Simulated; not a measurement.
# Rb2V6, PBE: a self-consistent calculation at fixed positions

Program: an electronic-structure code (development build), plane waves with its own PAW datasets. The cell is a known structure type with other elements put in, at an estimated volume. It was generated, and needn't be a real material.

## Input

Lengths are in Å, energies in eV and positions fractional. Keys for the starting density, mixing and convergence are left out.

```yaml
crystal:
  lattice:
    - [5.21694, 0.0, 0.0]
    - [0.0, 5.21694, 0.0]
    - [0.0, 0.0, 5.21694]
  atoms:
    - { symbol: Rb, position: [0.0, 0.0, 0.0] }
    - { symbol: Rb, position: [0.5, 0.5, 0.5] }
    - { symbol: V, position: [0.25, 0.0, 0.5] }
    - { symbol: V, position: [0.5, 0.75, 0.0] }
    - { symbol: V, position: [0.75, 0.0, 0.5] }
    - { symbol: V, position: [0.5, 0.25, 0.0] }
    - { symbol: V, position: [0.0, 0.5, 0.75] }
    - { symbol: V, position: [0.0, 0.5, 0.25] }
kpoints:
  mp_grid: { grid: [4, 4, 4], shift: [0.5, 0.5, 0.5] }
magnetization:
  spin_polarized: false
scf:
  occupations: { method: fermi_dirac }
  lower_state_search: "off"
hamiltonian:
  pseudopotentials: { kind: paw }
  xc: pbe
basis:
  ecutwfc: 420
```

## Result

- Free energy: -23994.6708 eV per cell, -2999.3338 eV per atom (its zero depends on the PAW datasets)
- Energy extrapolated to zero smearing: -23994.4723 eV per cell
- Valence electrons: 96
- k-points at the start of the run: 4
- Spin: not polarised

Electrons near each atom are the smooth valence density's integral over a sphere (radii in Å: Rb 1.40, V 1.40). The spheres may overlap, only waves up to 11 Å⁻¹ are summed, and the values aren't ionic charges.

| Atom | Electrons |
|---|---|
| Rb 1 | 7.85 |
| Rb 2 | 7.85 |
| V 3 | 12.03 |
| V 4 | 12.03 |
| V 5 | 12.03 |
| V 6 | 12.03 |
| V 7 | 12.03 |
| V 8 | 12.03 |

Long-wave Fourier components of the smooth valence density, as its integral over the cell times exp(-iG·r), in electrons:

| h k l | d, Å | Re | Im |
|---|---|---|---|
| 0 1 1 | 3.689 | -8.76 | 0.00 |
| 0 1 -1 | 3.689 | -8.76 | 0.00 |
| 1 0 1 | 3.689 | -8.76 | 0.00 |
| 1 0 -1 | 3.689 | -8.76 | 0.00 |
| 1 1 0 | 3.689 | -8.76 | 0.00 |
| 1 -1 0 | 3.689 | -8.76 | 0.00 |
| 0 0 2 | 2.608 | 21.6 | 0.00 |
| 0 2 0 | 2.608 | 21.6 | 0.00 |
| 2 0 0 | 2.608 | 21.6 | 0.00 |
| 0 1 2 | 2.333 | 26.6 | 0.00 |
| 0 1 -2 | 2.333 | 26.6 | 0.00 |
| 0 2 1 | 2.333 | -26.6 | 0.00 |
| 0 2 -1 | 2.333 | -26.6 | 0.00 |
| 1 0 2 | 2.333 | -26.6 | 0.00 |

This state isn't known to be the ground state.
